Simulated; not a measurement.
# Rb2Lu2O4, PBE: a self-consistent calculation at fixed positions

Program: an electronic-structure code (development build), plane waves with its own PAW datasets. The cell is disordered. It was generated, and needn't be a real material.

## Input

Lengths are in Å, energies in eV and positions fractional. Keys for the starting density, mixing and convergence are left out.

```yaml
crystal:
  lattice:
    - [5.51761, -0.997628, -0.03617]
    - [0.63091, 5.930661, -0.593716]
    - [-0.298259, 0.818441, 4.023447]
  atoms:
    - { symbol: Rb, position: [0.515922, 0.117403, 0.482528] }
    - { symbol: Rb, position: [0.899247, 0.55509, 0.645804] }
    - { symbol: Lu, position: [0.322542, 0.655294, 0.199177] }
    - { symbol: Lu, position: [0.048281, 0.058239, 0.983092] }
    - { symbol: O, position: [0.120557, 0.914954, 0.513529] }
    - { symbol: O, position: [0.810494, 0.337341, 0.160525] }
    - { symbol: O, position: [0.952205, 0.187272, 0.450672] }
    - { symbol: O, position: [0.602218, 0.776767, 0.849932] }
kpoints:
  mp_grid: { grid: [3, 3, 5], shift: [0.0, 0.5, 0.5] }
magnetization:
  spin_polarized: false
scf:
  occupations: { method: fermi_dirac }
  lower_state_search: "off"
hamiltonian:
  pseudopotentials: { kind: paw }
  xc: pbe
basis:
  ecutwfc: 420
```

## Result

- Free energy: -38265.2801 eV per cell, -4783.1600 eV per atom (its zero depends on the PAW datasets)
- Energy extrapolated to zero smearing: -38265.2388 eV per cell
- Valence electrons: 92
- k-points at the start of the run: 23
- Spin: not polarised

Electrons near each atom are the smooth valence density's integral over a sphere (radii in Å: Rb 1.40, Lu 1.40, O 0.95). The spheres may overlap, only waves up to 11 Å⁻¹ are summed, and the values aren't ionic charges.

| Atom | Electrons |
|---|---|
| Rb 1 | 7.70 |
| Rb 2 | 7.74 |
| Lu 3 | 22.81 |
| Lu 4 | 22.99 |
| O 5 | 5.68 |
| O 6 | 5.58 |
| O 7 | 5.65 |
| O 8 | 5.54 |

Long-wave Fourier components of the smooth valence density, as its integral over the cell times exp(-iG·r), in electrons:

| h k l | d, Å | Re | Im |
|---|---|---|---|
| 0 1 0 | 5.957 | 11.9 | 6.59 |
| 1 0 0 | 5.561 | 16.8 | -15.0 |
| 1 -1 0 | 4.197 | 1.35 | 14.1 |
| 0 0 1 | 4.075 | 12.6 | -13.9 |
| 1 1 0 | 3.944 | 33.2 | -19.6 |
| 0 1 1 | 3.505 | 10.8 | 13.1 |
| 1 0 -1 | 3.469 | 23.5 | -14.4 |
| 0 1 -1 | 3.238 | 1.55 | -7.28 |
| 1 -1 -1 | 3.154 | 2.35 | -0.99 |
| 1 0 1 | 3.131 | -6.89 | 0.58 |
| 0 2 0 | 2.978 | 2.70 | -27.6 |
| 1 1 -1 | 2.863 | 12.6 | 10.8 |
| 1 1 1 | 2.807 | 18.7 | -33.2 |
| 2 0 0 | 2.780 | 10.1 | 3.24 |

This state isn't known to be the ground state.
